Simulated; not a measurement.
# Te4K4Mn2, PBE: a self-consistent calculation at fixed positions

Program: an electronic-structure code (development build), plane waves with its own PAW datasets. The cell matches entry 1539897 of the Crystallography Open Database, at 1.022 times its volume per atom.

## Input

Lengths are in Å, energies in eV and positions fractional. Keys for the starting density, mixing and convergence are left out.

```yaml
crystal:
  lattice:
    - [0.0, 0.0, 6.922583]
    - [7.531947, 0.0, 0.0]
    - [3.765974, 7.103378, -3.461291]
  atoms:
    - { symbol: Te, position: [0.8911, 0.31, 0.7822] }
    - { symbol: Te, position: [0.1089, 0.69, 0.2178] }
    - { symbol: Te, position: [0.6089, 0.0922, 0.2178] }
    - { symbol: Te, position: [0.3911, 0.9078, 0.7822] }
    - { symbol: K, position: [0.1445, 0.1835, 0.289] }
    - { symbol: K, position: [0.8555, 0.8165, 0.711] }
    - { symbol: K, position: [0.3555, 0.4725, 0.711] }
    - { symbol: K, position: [0.6445, 0.5275, 0.289] }
    - { symbol: Mn, position: [0.25, 0.0, 0.0] }
    - { symbol: Mn, position: [0.75, 0.0, 0.0] }
kpoints:
  mp_grid: { grid: [3, 3, 3], shift: [0.0, 0.0, 0.5] }
magnetization:
  spin_polarized: false
scf:
  occupations: { method: cold, width: 0.0308 }
  lower_state_search: "off"
hamiltonian:
  pseudopotentials: { kind: paw }
  xc: pbe
basis:
  ecutwfc: 420
```

## Result

- Free energy: -41871.5937 eV per cell, -4187.1594 eV per atom (its zero depends on the PAW datasets)
- Energy extrapolated to zero smearing: -41871.5951 eV per cell
- Valence electrons: 130
- k-points at the start of the run: 8
- Spin: not polarised

Electrons near each atom are the smooth valence density's integral over a sphere (radii in Å: Te 1.40, K 1.40, Mn 1.40). The spheres may overlap, only waves up to 11 Å⁻¹ are summed, and the values aren't ionic charges.

| Atom | Electrons |
|---|---|
| Te 1 | 14.12 |
| Te 2 | 14.12 |
| Te 3 | 14.12 |
| Te 4 | 14.12 |
| K 5 | 7.82 |
| K 6 | 7.82 |
| K 7 | 7.82 |
| K 8 | 7.82 |
| Mn 9 | 14.09 |
| Mn 10 | 14.09 |

Long-wave Fourier components of the smooth valence density, as its integral over the cell times exp(-iG·r), in electrons:

| h k l | d, Å | Re | Im |
|---|---|---|---|
| 0 0 1 | 7.103 | 31.9 | 0.00 |
| 0 1 0 | 6.655 | 32.0 | 0.00 |
| 0 1 1 | 6.655 | 32.0 | 0.00 |
| 1 -1 0 | 4.141 | -22.6 | 0.00 |
| 1 1 1 | 4.141 | 22.6 | 0.00 |
| 1 1 -1 | 4.141 | -22.6 | 0.00 |
| 1 -1 -2 | 4.141 | 22.6 | 0.00 |
| 0 1 -1 | 4.009 | 27.9 | 0.00 |
| 0 1 2 | 4.009 | 27.9 | 0.00 |
| 0 2 1 | 3.766 | -26.8 | 0.00 |
| 0 0 2 | 3.552 | -37.2 | 0.00 |
| 2 0 -1 | 3.461 | 42.4 | 0.00 |
| 0 2 0 | 3.327 | 18.1 | 0.00 |
| 0 2 2 | 3.327 | 18.1 | 0.00 |

This state isn't known to be the ground state.
